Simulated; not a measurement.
# CoSc, LDA with spin-orbit coupling: a self-consistent calculation at fixed positions

Program: an electronic-structure code (development build), plane waves with its own PAW datasets. The cell matches entry 1523971 of the Crystallography Open Database, at 0.971 times its volume per atom.

## Input

Lengths are in Å, energies in eV and positions fractional. Keys for the starting density, mixing and convergence are left out.

```yaml
crystal:
  lattice:
    - [3.11440101, 0.0, 0.0]
    - [0.0, 3.11440101, 0.0]
    - [0.0, 0.0, 3.11440101]
  atoms:
    - { symbol: Co, position: [0.0, 0.0, 0.0], spin: 3, spin_axis: [0.0, 0.0, 1.0] }
    - { symbol: Sc, position: [0.5, 0.5, 0.5] }
kpoints:
  mp_grid: { grid: [6, 6, 6], shift: [0.0, 0.0, 0.0] }
magnetization:
  noncollinear: true
  spin_orbit: true
scf:
  occupations: { method: fermi_dirac }
hamiltonian:
  pseudopotentials: { kind: paw_fr }
  xc: lda
basis:
  ecutwfc: 420
```

## Result

- Free energy: -7152.7991 eV per cell, -3576.3996 eV per atom (its zero depends on the PAW datasets)
- Energy extrapolated to zero smearing: -7152.7689 eV per cell
- Valence electrons: 28
- k-points at the start of the run: 40
- Spin: spinor wavefunctions
- Total spin moment of the cell: about (0.0, 0.0, 0.2) μB

Electrons near each atom are the smooth valence density's integral over a sphere (radii in Å: Co 1.39, Sc 1.40). The spheres may overlap, only waves up to 11 Å⁻¹ are summed, and the values aren't ionic charges. The spin moments are the program's own, under a smooth weight round each atom that overlaps its neighbours', so an atom can show some of a neighbour's spin and they needn't add up to the total.

| Atom | Electrons | Spin moment (x, y, z), μB |
|---|---|---|
| Co 1 | 16.73 | 0.00, 0.00, 0.21 |
| Sc 2 | 9.73 | 0.00, 0.00, -0.03 |

Long-wave Fourier components of the smooth valence density, as its integral over the cell times exp(-iG·r), in electrons:

| h k l | d, Å | Re | Im |
|---|---|---|---|
| 0 0 1 | 3.114 | 6.33 | 0.00 |
| 0 1 0 | 3.114 | 6.33 | 0.00 |
| 1 0 0 | 3.114 | 6.33 | 0.00 |
| 0 1 1 | 2.202 | 14.9 | 0.00 |
| 0 1 -1 | 2.202 | 14.9 | 0.00 |
| 1 0 1 | 2.202 | 14.9 | 0.00 |
| 1 0 -1 | 2.202 | 14.9 | 0.00 |
| 1 1 0 | 2.202 | 14.9 | 0.00 |
| 1 -1 0 | 2.202 | 14.9 | 0.00 |
| 1 1 1 | 1.798 | 5.14 | 0.00 |
| 1 1 -1 | 1.798 | 5.14 | 0.00 |
| 1 -1 1 | 1.798 | 5.14 | 0.00 |
| 1 -1 -1 | 1.798 | 5.14 | 0.00 |
| 0 0 2 | 1.557 | 9.97 | 0.00 |

This state isn't known to be the ground state.
